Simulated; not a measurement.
# TbGe5Co, PBE +U: a self-consistent calculation at fixed positions

Program: an electronic-structure code (development build), plane waves with its own PAW datasets. The cell is a known structure type with other elements put in, then strained and with its atoms displaced. It was generated, and needn't be a real material.

## Input

Lengths are in Å, energies in eV and positions fractional. Keys for the starting density, mixing and convergence are left out.

```yaml
crystal:
  lattice:
    - [4.174447, -0.000372, 0.00766]
    - [-0.000372, 4.189071, -0.009333]
    - [0.012489, -0.015216, 6.718331]
  atoms:
    - { symbol: Tb, position: [0.989301, 0.000712, 0.993708] }
    - { symbol: Ge, position: [0.500057, 0.461703, 0.996188] }
    - { symbol: Ge, position: [0.486431, 0.000528, 0.29119] }
    - { symbol: Ge, position: [0.01785, 0.488141, 0.292169] }
    - { symbol: Ge, position: [0.504914, 0.007321, 0.708071] }
    - { symbol: Ge, position: [0.038434, 0.504372, 0.68841] }
    - { symbol: Co, position: [0.009107, 0.0066, 0.502594] }
kpoints:
  mp_grid: { grid: [4, 4, 3], shift: [0.5, 0.5, 0.0] }
magnetization:
  spin_polarized: true
scf:
  occupations: { method: methfessel_paxton, width: 0.0194 }
hamiltonian:
  pseudopotentials: { kind: paw }
  xc: pbe
  hubbard:
    projectors: all-electron-ortho-atomic
    sites:
      - { species: Co, l: d, u: 7.53, j: 0.93 }
      - { species: Tb, l: f, u: 6.44, j: 0.62 }
basis:
  ecutwfc: 420
```

## Result

- Free energy: -36541.5292 eV per cell, -5220.2185 eV per atom (its zero depends on the PAW datasets)
- Energy extrapolated to zero smearing: -36541.5292 eV per cell
- Valence electrons: 106
- k-points at the start of the run: 24
- Spin: collinear
- Total spin moment of the cell: about 7.5 μB

Electrons near each atom are the smooth valence density's integral over a sphere (radii in Å: Tb 1.40, Ge 1.40, Co 1.39). The spheres may overlap, only waves up to 11 Å⁻¹ are summed, and the values aren't ionic charges. The spin moments are the program's own, from other spheres that don't overlap.

| Atom | Electrons | Spin moment, μB |
|---|---|---|
| Tb 1 | 16.93 | 6.00 |
| Ge 2 | 13.04 | -0.04 |
| Ge 3 | 13.04 | -0.03 |
| Ge 4 | 13.08 | -0.03 |
| Ge 5 | 13.12 | -0.03 |
| Ge 6 | 13.08 | -0.03 |
| Co 7 | 17.00 | 1.70 |

Long-wave Fourier components of the smooth valence density, as its integral over the cell times exp(-iG·r), in electrons:

| h k l | d, Å | Re | Im |
|---|---|---|---|
| 0 0 1 | 6.718 | -1.02 | 0.72 |
| 0 1 0 | 4.189 | 17.7 | -4.44 |
| 1 0 0 | 4.174 | 16.9 | -4.41 |
| 0 1 -1 | 3.562 | -9.10 | -2.64 |
| 1 0 1 | 3.552 | -12.4 | 2.90 |
| 0 1 1 | 3.547 | -10.1 | -0.92 |
| 1 0 -1 | 3.540 | -12.4 | 3.23 |
| 0 0 2 | 3.359 | 2.05 | -1.02 |
| 1 -1 0 | 2.957 | -4.78 | 1.16 |
| 1 1 0 | 2.957 | -4.85 | 4.58 |
| 1 -1 1 | 2.712 | 16.9 | -0.94 |
| 1 1 -1 | 2.707 | 21.1 | 1.53 |
| 1 1 1 | 2.706 | 14.4 | 4.49 |
| 1 -1 -1 | 2.701 | 18.4 | -3.32 |

This state isn't known to be the ground state. An open f shell has many self-consistent states, and a run often ends in a higher one.
